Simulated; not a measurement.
# Pd3Pb2La4, PBE: a self-consistent calculation at fixed positions

Program: an electronic-structure code (development build), plane waves with its own PAW datasets. The cell is a crystal's, with a point defect. It was generated, and needn't be a real material.

## Input

Lengths are in Å, energies in eV and positions fractional. Keys for the starting density, mixing and convergence are left out.

```yaml
crystal:
  lattice:
    - [7.753441, -0.017965, -0.012683]
    - [-0.017965, 7.766802, -0.035615]
    - [-0.006275, -0.01762, 3.814888]
  atoms:
    - { symbol: Pd, position: [0.102775, 0.352133, 0.015492] }
    - { symbol: Pd, position: [0.624134, 0.118195, 0.975368] }
    - { symbol: Pd, position: [0.895468, 0.643205, 0.000484] }
    - { symbol: Pb, position: [0.987079, 0.001988, 0.020354] }
    - { symbol: Pb, position: [0.493603, 0.500592, 0.033362] }
    - { symbol: La, position: [0.182535, 0.673318, 0.48342] }
    - { symbol: La, position: [0.33056, 0.146891, 0.535381] }
    - { symbol: La, position: [0.795644, 0.333644, 0.556565] }
    - { symbol: La, position: [0.67284, 0.826975, 0.53071] }
kpoints:
  mp_grid: { grid: [3, 3, 5], shift: [0.5, 0.0, 0.0] }
magnetization:
  spin_polarized: false
scf:
  occupations: { method: fermi_dirac }
  lower_state_search: "off"
hamiltonian:
  pseudopotentials: { kind: paw }
  xc: pbe
basis:
  ecutwfc: 420
```

## Result

- Free energy: -69737.6060 eV per cell, -7748.6229 eV per atom (its zero depends on the PAW datasets)
- Energy extrapolated to zero smearing: -69737.4856 eV per cell
- Valence electrons: 126
- k-points at the start of the run: 23
- Spin: not polarised

Electrons near each atom are the smooth valence density's integral over a sphere (radii in Å: Pd 1.40, Pb 1.40, La 1.40). The spheres may overlap, only waves up to 11 Å⁻¹ are summed, and the values aren't ionic charges.

| Atom | Electrons |
|---|---|
| Pd 1 | 17.35 |
| Pd 2 | 17.50 |
| Pd 3 | 17.43 |
| Pb 4 | 12.18 |
| Pb 5 | 12.17 |
| La 6 | 8.27 |
| La 7 | 8.28 |
| La 8 | 8.36 |
| La 9 | 8.32 |

Long-wave Fourier components of the smooth valence density, as its integral over the cell times exp(-iG·r), in electrons:

| h k l | d, Å | Re | Im |
|---|---|---|---|
| 0 1 0 | 7.766 | -7.21 | -10.8 |
| 1 0 0 | 7.753 | 12.4 | 13.0 |
| 1 -1 0 | 5.500 | -0.95 | 0.06 |
| 1 1 0 | 5.474 | -13.7 | 15.6 |
| 0 2 0 | 3.883 | 2.07 | -14.7 |
| 2 0 0 | 3.877 | 11.3 | -12.5 |
| 0 0 1 | 3.815 | 37.3 | 1.35 |
| 1 -2 0 | 3.479 | -14.4 | -8.53 |
| 2 -1 0 | 3.475 | 12.4 | -8.08 |
| 1 2 0 | 3.466 | 2.50 | 9.34 |
| 2 1 0 | 3.462 | -19.3 | -8.28 |
| 0 1 -1 | 3.437 | -9.07 | -13.0 |
| 1 0 -1 | 3.427 | 16.8 | 11.7 |
| 1 0 1 | 3.418 | 8.44 | 6.82 |

This state isn't known to be the ground state.
